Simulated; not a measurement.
# Cu4Nd4Cr2, a composed functional: a self-consistent calculation at fixed positions

Program: an electronic-structure code (development build), plane waves with its own PAW datasets. The cell is a known structure type with other elements put in, at an estimated volume. It was generated, and needn't be a real material.

## Input

Lengths are in Å, energies in eV and positions fractional. Keys for the starting density, mixing and convergence are left out.

```yaml
crystal:
  lattice:
    - [7.72264338, 0.0, 0.0]
    - [0.0, 7.72264338, 0.0]
    - [0.0, 0.0, 3.81061812]
  atoms:
    - { symbol: Cu, position: [0.3783, 0.8783, 0.0] }
    - { symbol: Cu, position: [0.1217, 0.3783, 0.0] }
    - { symbol: Cu, position: [0.6217, 0.1217, 0.0] }
    - { symbol: Cu, position: [0.8783, 0.6217, 0.0] }
    - { symbol: Nd, position: [0.17225, 0.67225, 0.5] }
    - { symbol: Nd, position: [0.32775, 0.17225, 0.5] }
    - { symbol: Nd, position: [0.82775, 0.32775, 0.5] }
    - { symbol: Nd, position: [0.67225, 0.82775, 0.5] }
    - { symbol: Cr, position: [0.0, 0.0, 0.0] }
    - { symbol: Cr, position: [0.5, 0.5, 0.0] }
kpoints:
  mp_grid: { grid: [3, 3, 5], shift: [0.0, 0.0, 0.5] }
magnetization:
  spin_polarized: false
scf:
  occupations: { method: fermi_dirac }
hamiltonian:
  pseudopotentials: { kind: paw }
  xc: { exchange: r2scan, correlation: pbe }
basis:
  ecutwfc: 500
```

## Result

- Free energy: -62645.7822 eV per cell, -6264.5782 eV per atom (its zero depends on the PAW datasets)
- Energy extrapolated to zero smearing: -62644.9764 eV per cell
- Valence electrons: 160
- k-points at the start of the run: 23 (the crystal's symmetry wasn't imposed)
- Spin: not polarised

Electrons near each atom are the smooth valence density's integral over a sphere (radii in Å: Cu 1.40, Nd 1.40, Cr 1.40). The spheres may overlap, only waves up to 11 Å⁻¹ are summed, and the values aren't ionic charges.

| Atom | Electrons |
|---|---|
| Cu 1 | 18.54 |
| Cu 2 | 18.54 |
| Cu 3 | 18.54 |
| Cu 4 | 18.54 |
| Nd 5 | 11.47 |
| Nd 6 | 11.47 |
| Nd 7 | 11.47 |
| Nd 8 | 11.47 |
| Cr 9 | 12.79 |
| Cr 10 | 12.79 |

Long-wave Fourier components of the smooth valence density, as its integral over the cell times exp(-iG·r), in electrons:

| h k l | d, Å | Re | Im |
|---|---|---|---|
| 1 1 0 | 5.461 | -21.2 | 0.00 |
| 1 -1 0 | 5.461 | -21.2 | 0.00 |
| 0 2 0 | 3.861 | 5.22 | 0.00 |
| 2 0 0 | 3.861 | 5.22 | 0.00 |
| 0 0 1 | 3.811 | 51.9 | 0.00 |
| 1 2 0 | 3.454 | 20.4 | 0.00 |
| 1 -2 0 | 3.454 | -20.3 | 0.00 |
| 2 1 0 | 3.454 | -20.4 | 0.00 |
| 2 -1 0 | 3.454 | 20.3 | 0.00 |
| 1 1 1 | 3.125 | -5.83 | 0.00 |
| 1 1 -1 | 3.125 | -5.86 | 0.00 |
| 1 -1 1 | 3.125 | -5.87 | 0.00 |
| 1 -1 -1 | 3.125 | -5.87 | 0.00 |
| 2 2 0 | 2.730 | 24.4 | 0.00 |

This state isn't known to be the ground state.
